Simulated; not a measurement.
# TbSe, r2SCAN: a self-consistent calculation at fixed positions

Program: an electronic-structure code (development build), plane waves with its own PAW datasets. The cell is a known structure type with other elements put in, at an estimated volume. It was generated, and needn't be a real material.

## Input

Lengths are in Å, energies in eV and positions fractional. Keys for the starting density, mixing and convergence are left out.

```yaml
crystal:
  lattice:
    - [0.0, 2.831669, 2.831669]
    - [2.831669, 0.0, 2.831669]
    - [2.831669, 2.831669, 0.0]
  atoms:
    - { symbol: Tb, position: [0.0, 0.0, 0.0] }
    - { symbol: Se, position: [0.5, 0.5, 0.5] }
kpoints:
  mp_grid: { grid: [6, 6, 6], shift: [0.0, 0.0, 0.0] }
magnetization:
  spin_polarized: false
scf:
  occupations: { method: methfessel_paxton, width: 0.2588 }
hamiltonian:
  pseudopotentials: { kind: paw }
  xc: r2scan
basis:
  ecutwfc: 500
```

## Result

- Free energy: -15433.7196 eV per cell, -7716.8598 eV per atom (its zero depends on the PAW datasets)
- Energy extrapolated to zero smearing: -15433.7212 eV per cell
- Valence electrons: 35
- k-points at the start of the run: 112 (the crystal's symmetry wasn't imposed)
- Spin: not polarised

Electrons near each atom are the smooth valence density's integral over a sphere (radii in Å: Tb 1.40, Se 1.40). The spheres may overlap, only waves up to 11 Å⁻¹ are summed, and the values aren't ionic charges.

| Atom | Electrons |
|---|---|
| Tb 1 | 16.92 |
| Se 2 | 15.29 |

Long-wave Fourier components of the smooth valence density, as its integral over the cell times exp(-iG·r), in electrons:

| h k l | d, Å | Re | Im |
|---|---|---|---|
| 0 0 1 | 3.270 | 0.82 | 0.00 |
| 0 1 0 | 3.270 | 0.82 | 0.00 |
| 1 0 0 | 3.270 | 0.82 | 0.00 |
| 1 1 1 | 3.270 | 0.82 | 0.00 |
| 0 1 1 | 2.832 | 21.6 | 0.00 |
| 1 0 1 | 2.832 | 21.6 | 0.00 |
| 1 1 0 | 2.832 | 21.6 | 0.00 |
| 0 1 -1 | 2.002 | 15.5 | 0.00 |
| 1 0 -1 | 2.002 | 15.5 | 0.00 |
| 1 1 2 | 2.002 | 15.5 | 0.00 |
| 1 2 1 | 2.002 | 15.5 | 0.00 |
| 1 -1 0 | 2.002 | 15.5 | 0.00 |
| 2 1 1 | 2.002 | 15.5 | 0.00 |
| 0 1 2 | 1.708 | -0.45 | 0.00 |

This state isn't known to be the ground state.
